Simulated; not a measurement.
# S2Ag2Cu2Hg, a composed functional: a self-consistent calculation at fixed positions

Program: an electronic-structure code (development build), plane waves with its own PAW datasets. The cell is a crystal's, with a point defect. It was generated, and needn't be a real material.

## Input

Lengths are in Å, energies in eV and positions fractional. Keys for the starting density, mixing and convergence are left out.

```yaml
crystal:
  lattice:
    - [2.243643, 3.679268, 0.000988]
    - [2.243438, -3.679143, 0.002509]
    - [-0.006882, 0.001825, -8.818255]
  atoms:
    - { symbol: S, position: [0.806515, 0.204615, 0.752451] }
    - { symbol: S, position: [0.193894, 0.795889, 0.253103] }
    - { symbol: Ag, position: [0.002301, 0.00687, 0.000395] }
    - { symbol: Ag, position: [0.001871, 0.010707, 0.499091] }
    - { symbol: Cu, position: [0.474509, 0.542851, 0.749063] }
    - { symbol: Cu, position: [0.535797, 0.456636, 0.247392] }
    - { symbol: Hg, position: [0.348532, 0.689011, 0.479022] }
kpoints:
  mp_grid: { grid: [5, 5, 2], shift: [0.0, 0.0, 0.5] }
magnetization:
  spin_polarized: false
scf:
  occupations: { method: fermi_dirac }
  lower_state_search: "off"
hamiltonian:
  pseudopotentials: { kind: paw }
  xc: { exchange: rpbe, correlation: pbe }
basis:
  ecutwfc: 420
```

## Result

- Free energy: -44093.8514 eV per cell, -6299.1216 eV per atom (its zero depends on the PAW datasets)
- Energy extrapolated to zero smearing: -44093.8260 eV per cell
- Valence electrons: 108
- k-points at the start of the run: 25
- Spin: not polarised

Electrons near each atom are the smooth valence density's integral over a sphere (radii in Å: S 1.32, Ag 1.40, Cu 1.40, Hg 1.40). The spheres may overlap, only waves up to 11 Å⁻¹ are summed, and the values aren't ionic charges.

| Atom | Electrons |
|---|---|
| S 1 | 5.25 |
| S 2 | 5.53 |
| Ag 3 | 17.88 |
| Ag 4 | 18.30 |
| Cu 5 | 18.30 |
| Cu 6 | 18.30 |
| Hg 7 | 19.10 |

Long-wave Fourier components of the smooth valence density, as its integral over the cell times exp(-iG·r), in electrons:

| h k l | d, Å | Re | Im |
|---|---|---|---|
| 0 0 1 | 8.818 | -18.4 | -2.55 |
| 0 0 2 | 4.409 | 4.87 | 3.72 |
| 1 0 0 | 3.831 | -8.20 | -11.4 |
| 0 1 0 | 3.831 | -5.10 | 12.0 |
| 1 -1 0 | 3.679 | 43.5 | 12.4 |
| 0 1 -1 | 3.516 | 5.43 | -13.3 |
| 1 0 -1 | 3.515 | 9.71 | 10.7 |
| 1 0 1 | 3.512 | 6.24 | 12.2 |
| 0 1 1 | 3.512 | 4.82 | -12.2 |
| 1 -1 1 | 3.396 | -8.51 | -10.6 |
| 1 -1 -1 | 3.395 | 23.3 | -13.2 |
| 0 0 3 | 2.939 | -11.6 | -5.00 |
| 0 1 -2 | 2.894 | 49.4 | 9.91 |
| 1 0 -2 | 2.893 | 41.5 | -9.68 |

This state isn't known to be the ground state.
